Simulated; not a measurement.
# Sc2H4O8, PBE: a self-consistent calculation at fixed positions

Program: an electronic-structure code (development build), plane waves with its own PAW datasets. The cell is a known structure type with other elements put in, then strained and with its atoms displaced. It was generated, and needn't be a real material.

## Input

Lengths are in Å, energies in eV and positions fractional. Keys for the starting density, mixing and convergence are left out.

```yaml
crystal:
  lattice:
    - [0.00293, 4.120732, 4.130242]
    - [4.123245, 0.004839, 4.128332]
    - [4.126701, 4.122279, 0.001383]
  atoms:
    - { symbol: Sc, position: [0.988539, 0.013123, 0.001425] }
    - { symbol: Sc, position: [0.245257, 0.256716, 0.250864] }
    - { symbol: H, position: [0.627132, 0.630155, 0.617585] }
    - { symbol: H, position: [0.122513, 0.6317, 0.629357] }
    - { symbol: H, position: [0.626221, 0.621801, 0.1267] }
    - { symbol: H, position: [0.623322, 0.12394, 0.625456] }
    - { symbol: O, position: [0.392158, 0.394715, 0.383496] }
    - { symbol: O, position: [0.419114, 0.862921, 0.858578] }
    - { symbol: O, position: [0.387296, 0.391076, 0.830629] }
    - { symbol: O, position: [0.868545, 0.411105, 0.864354] }
    - { symbol: O, position: [0.833712, 0.389604, 0.389458] }
    - { symbol: O, position: [0.864297, 0.853953, 0.860924] }
    - { symbol: O, position: [0.393679, 0.822215, 0.39474] }
    - { symbol: O, position: [0.851584, 0.871333, 0.420997] }
kpoints:
  mp_grid: { grid: [4, 4, 4], shift: [0.0, 0.5, 0.5] }
magnetization:
  spin_polarized: false
scf:
  occupations: { method: fermi_dirac }
  lower_state_search: "off"
hamiltonian:
  pseudopotentials: { kind: paw }
  xc: pbe
basis:
  ecutwfc: 420
```

## Result

- Free energy: -8855.0382 eV per cell, -632.5027 eV per atom (its zero depends on the PAW datasets)
- Energy extrapolated to zero smearing: -8854.7299 eV per cell
- Valence electrons: 74
- k-points at the start of the run: 32
- Spin: not polarised

Electrons near each atom are the smooth valence density's integral over a sphere (radii in Å: Sc 1.40, H 0.66, O 0.95). The spheres may overlap, only waves up to 11 Å⁻¹ are summed, and the values aren't ionic charges.

| Atom | Electrons |
|---|---|
| Sc 1 | 10.28 |
| Sc 2 | 10.18 |
| H 3 | 0.31 |
| H 4 | 0.31 |
| H 5 | 0.31 |
| H 6 | 0.31 |
| O 7 | 5.39 |
| O 8 | 5.37 |
| O 9 | 5.39 |
| O 10 | 5.44 |
| O 11 | 5.41 |
| O 12 | 5.38 |
| O 13 | 5.37 |
| O 14 | 5.39 |

Long-wave Fourier components of the smooth valence density, as its integral over the cell times exp(-iG·r), in electrons:

| h k l | d, Å | Re | Im |
|---|---|---|---|
| 1 1 1 | 4.765 | 3.07 | 2.80 |
| 0 0 1 | 4.763 | 3.23 | -3.31 |
| 1 0 0 | 4.761 | 3.55 | -2.58 |
| 0 1 0 | 4.758 | 2.74 | -3.98 |
| 1 1 0 | 4.129 | 0.16 | -0.01 |
| 0 1 1 | 4.123 | -0.47 | -0.28 |
| 1 0 1 | 4.119 | 1.02 | 0.30 |
| 1 0 -1 | 2.918 | 13.6 | 0.06 |
| 1 2 1 | 2.917 | 13.7 | -1.95 |
| 2 1 1 | 2.917 | 13.5 | 0.51 |
| 1 1 2 | 2.917 | 13.6 | -0.82 |
| 0 1 -1 | 2.915 | 13.5 | -1.35 |
| 1 -1 0 | 2.912 | 13.3 | 2.53 |
| 2 2 1 | 2.490 | 4.88 | -5.25 |

This state isn't known to be the ground state.
